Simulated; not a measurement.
# P2, r2SCAN: a self-consistent calculation at fixed positions

Program: an electronic-structure code (development build), plane waves with its own PAW datasets. The system is an isolated atom, molecule or cluster in a periodic box.

## Input

Lengths are in Å, energies in eV and positions fractional. Keys for the starting density, mixing and convergence are left out.

```yaml
crystal:
  lattice:
    - [10.017219, 0.0, 0.0]
    - [0.0, 11.054537, 0.0]
    - [0.0, 0.0, 12.530647]
  atoms:
    - { symbol: P, position: [0.266369, 0.093412, 0.497421] }
    - { symbol: P, position: [0.357708, 0.130199, 0.681389] }
kpoints:
  mp_grid: { grid: [1, 1, 1], shift: [0.0, 0.0, 0.0] }
magnetization:
  spin_polarized: false
scf:
  occupations: { method: fermi_dirac }
  lower_state_search: "off"
hamiltonian:
  pseudopotentials: { kind: paw }
  xc: r2scan
basis:
  ecutwfc: 500
```

## Result

- Free energy: -1513.3183 eV per cell, -756.6592 eV per atom (its zero depends on the PAW datasets)
- Energy extrapolated to zero smearing: -1513.3175 eV per cell
- Valence electrons: 10
- k-points at the start of the run: 1
- Spin: not polarised

Electrons near each atom are the smooth valence density's integral over a sphere (radii in Å: P 1.39). The spheres may overlap, only waves up to 11 Å⁻¹ are summed, and the values aren't ionic charges.

| Atom | Electrons |
|---|---|
| P 1 | 3.79 |
| P 2 | 3.79 |

Long-wave Fourier components of the smooth valence density, as its integral over the cell times exp(-iG·r), in electrons:

| h k l | d, Å | Re | Im |
|---|---|---|---|
| 0 0 1 | 12.531 | -6.69 | 4.21 |
| 0 1 0 | 11.055 | 6.97 | -5.90 |
| 1 0 0 | 10.017 | -3.29 | -8.02 |
| 0 1 1 | 8.290 | -2.02 | 6.39 |
| 0 1 -1 | 8.290 | -7.66 | 1.09 |
| 1 0 1 | 7.824 | 4.57 | 3.25 |
| 1 0 -1 | 7.824 | -1.39 | 7.99 |
| 1 1 0 | 7.423 | -6.80 | -3.53 |
| 1 -1 0 | 7.423 | 2.52 | -7.78 |
| 1 1 1 | 6.386 | 4.45 | -0.37 |
| 1 1 -1 | 6.386 | 3.88 | 6.61 |
| 1 -1 1 | 6.386 | 1.42 | 5.59 |
| 1 -1 -1 | 6.386 | -5.49 | 4.59 |
| 0 0 2 | 6.265 | 1.42 | -2.97 |

This state isn't known to be the ground state.
